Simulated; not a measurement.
# SnMnF6, a composed functional: a self-consistent calculation at fixed positions

Program: an electronic-structure code (development build), plane waves with its own PAW datasets. The cell is strained, with displaced atoms. It was generated, and needn't be a real material.

## Input

Lengths are in Å, energies in eV and positions fractional. Keys for the starting density, mixing and convergence are left out.

```yaml
crystal:
  lattice:
    - [2.70679, 4.700903, -0.008919]
    - [-2.788792, 4.748247, -0.055869]
    - [0.068226, -3.182296, 4.711166]
  atoms:
    - { symbol: Sn, position: [0.023879, 0.005902, 0.021565] }
    - { symbol: Mn, position: [0.490907, 0.533534, 0.512822] }
    - { symbol: F, position: [0.450134, 0.810009, 0.26281] }
    - { symbol: F, position: [0.008168, 0.442257, 0.262253] }
    - { symbol: F, position: [0.771474, 0.996516, 0.213115] }
    - { symbol: F, position: [0.604274, 0.19542, 0.784627] }
    - { symbol: F, position: [0.978624, 0.621467, 0.758665] }
    - { symbol: F, position: [0.186474, 0.953885, 0.751104] }
kpoints:
  mp_grid: { grid: [4, 4, 4], shift: [0.0, 0.5, 0.0] }
magnetization:
  spin_polarized: false
scf:
  occupations: { method: gaussian, width: 0.1497 }
  lower_state_search: "off"
hamiltonian:
  pseudopotentials: { kind: paw }
  xc: { exchange: { b88: 0.37, rpw86: 0.63 }, correlation: lyp }
basis:
  ecutwfc: 420
```

## Result

- Free energy: -14858.9036 eV per cell, -1857.3630 eV per atom (its zero depends on the PAW datasets)
- Energy extrapolated to zero smearing: -14858.8265 eV per cell
- Valence electrons: 71
- k-points at the start of the run: 32
- Spin: not polarised

Electrons near each atom are the smooth valence density's integral over a sphere (radii in Å: Sn 1.40, Mn 1.40, F 0.96). The spheres may overlap, only waves up to 11 Å⁻¹ are summed, and the values aren't ionic charges.

| Atom | Electrons |
|---|---|
| Sn 1 | 12.53 |
| Mn 2 | 13.42 |
| F 3 | 6.63 |
| F 4 | 6.63 |
| F 5 | 6.61 |
| F 6 | 6.65 |
| F 7 | 6.70 |
| F 8 | 6.70 |

Long-wave Fourier components of the smooth valence density, as its integral over the cell times exp(-iG·r), in electrons:

| h k l | d, Å | Re | Im |
|---|---|---|---|
| 0 0 1 | 4.689 | 0.34 | -0.33 |
| 0 1 0 | 4.500 | 4.75 | 6.15 |
| 1 1 -1 | 4.496 | 5.79 | -2.57 |
| 1 0 0 | 4.481 | 2.85 | 0.70 |
| 0 1 -1 | 3.997 | 19.6 | -2.82 |
| 1 0 -1 | 3.902 | 15.5 | 1.26 |
| 1 1 0 | 3.897 | 16.0 | -0.65 |
| 1 1 -2 | 2.839 | 20.7 | 0.09 |
| 1 0 1 | 2.829 | 21.0 | 1.94 |
| 0 1 1 | 2.805 | 21.3 | -4.40 |
| 1 2 -1 | 2.753 | 3.49 | -3.67 |
| 1 -1 0 | 2.747 | 2.50 | 0.95 |
| 2 1 -1 | 2.712 | 5.20 | -2.21 |
| 0 1 -2 | 2.449 | -7.85 | 0.81 |

This state isn't known to be the ground state.
